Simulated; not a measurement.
# I2Cl4Mo2Au, r2SCAN: a self-consistent calculation at fixed positions

Program: an electronic-structure code (development build), plane waves with its own PAW datasets. The cell is a known structure type with other elements put in, then strained and with its atoms displaced. It was generated, and needn't be a real material.

## Input

Lengths are in Å, energies in eV and positions fractional. Keys for the starting density, mixing and convergence are left out.

```yaml
crystal:
  lattice:
    - [-3.913216, 3.874108, 4.287503]
    - [3.865039, -3.893154, 4.261107]
    - [3.796986, 3.776924, -4.304759]
  atoms:
    - { symbol: I, position: [0.336476, 0.334809, 0.995354] }
    - { symbol: I, position: [0.665058, 0.6628, 0.002044] }
    - { symbol: Cl, position: [0.171565, 0.187862, 0.38515] }
    - { symbol: Cl, position: [0.205243, 0.8092, 0.01143] }
    - { symbol: Cl, position: [0.801135, 0.795429, 0.584293] }
    - { symbol: Cl, position: [0.817158, 0.216669, 0.008007] }
    - { symbol: Mo, position: [0.752722, 0.253213, 0.533385] }
    - { symbol: Mo, position: [0.251761, 0.749419, 0.49841] }
    - { symbol: Au, position: [0.997091, 0.994977, 0.008843] }
kpoints:
  mp_grid: { grid: [3, 3, 4], shift: [0.5, 0.0, 0.0] }
magnetization:
  spin_polarized: false
scf:
  occupations: { method: fermi_dirac }
  lower_state_search: "off"
hamiltonian:
  pseudopotentials: { kind: paw }
  xc: r2scan
basis:
  ecutwfc: 500
```

## Result

- Free energy: -42475.1641 eV per cell, -4719.4627 eV per atom (its zero depends on the PAW datasets)
- Energy extrapolated to zero smearing: -42474.8742 eV per cell
- Valence electrons: 109
- k-points at the start of the run: 19
- Spin: not polarised

Electrons near each atom are the smooth valence density's integral over a sphere (radii in Å: I 1.40, Cl 1.28, Mo 1.40, Au 1.40). The spheres may overlap, only waves up to 11 Å⁻¹ are summed, and the values aren't ionic charges.

| Atom | Electrons |
|---|---|
| I 1 | 15.11 |
| I 2 | 15.12 |
| Cl 3 | 6.60 |
| Cl 4 | 6.35 |
| Cl 5 | 6.28 |
| Cl 6 | 6.31 |
| Mo 7 | 12.02 |
| Mo 8 | 12.02 |
| Au 9 | 18.70 |

Long-wave Fourier components of the smooth valence density, as its integral over the cell times exp(-iG·r), in electrons:

| h k l | d, Å | Re | Im |
|---|---|---|---|
| 1 0 -1 | 5.737 | 9.99 | 1.53 |
| 0 1 -1 | 5.713 | 5.05 | 0.98 |
| 1 0 0 | 5.686 | 10.0 | 0.47 |
| 0 1 0 | 5.672 | 8.26 | 0.33 |
| 1 -1 0 | 5.496 | 24.2 | -0.16 |
| 0 0 1 | 5.332 | 24.2 | 0.02 |
| 1 1 -1 | 4.274 | 2.51 | -0.44 |
| 1 -1 -1 | 3.829 | 41.4 | 1.80 |
| 1 -1 1 | 3.824 | 42.0 | -3.55 |
| 2 0 -1 | 3.382 | 21.2 | 3.68 |
| 0 2 -1 | 3.366 | 20.6 | 3.64 |
| 1 1 -2 | 3.353 | 20.0 | 5.27 |
| 1 1 0 | 3.317 | 20.8 | -1.76 |
| 2 -1 -1 | 3.222 | -6.24 | 0.87 |

This state isn't known to be the ground state.
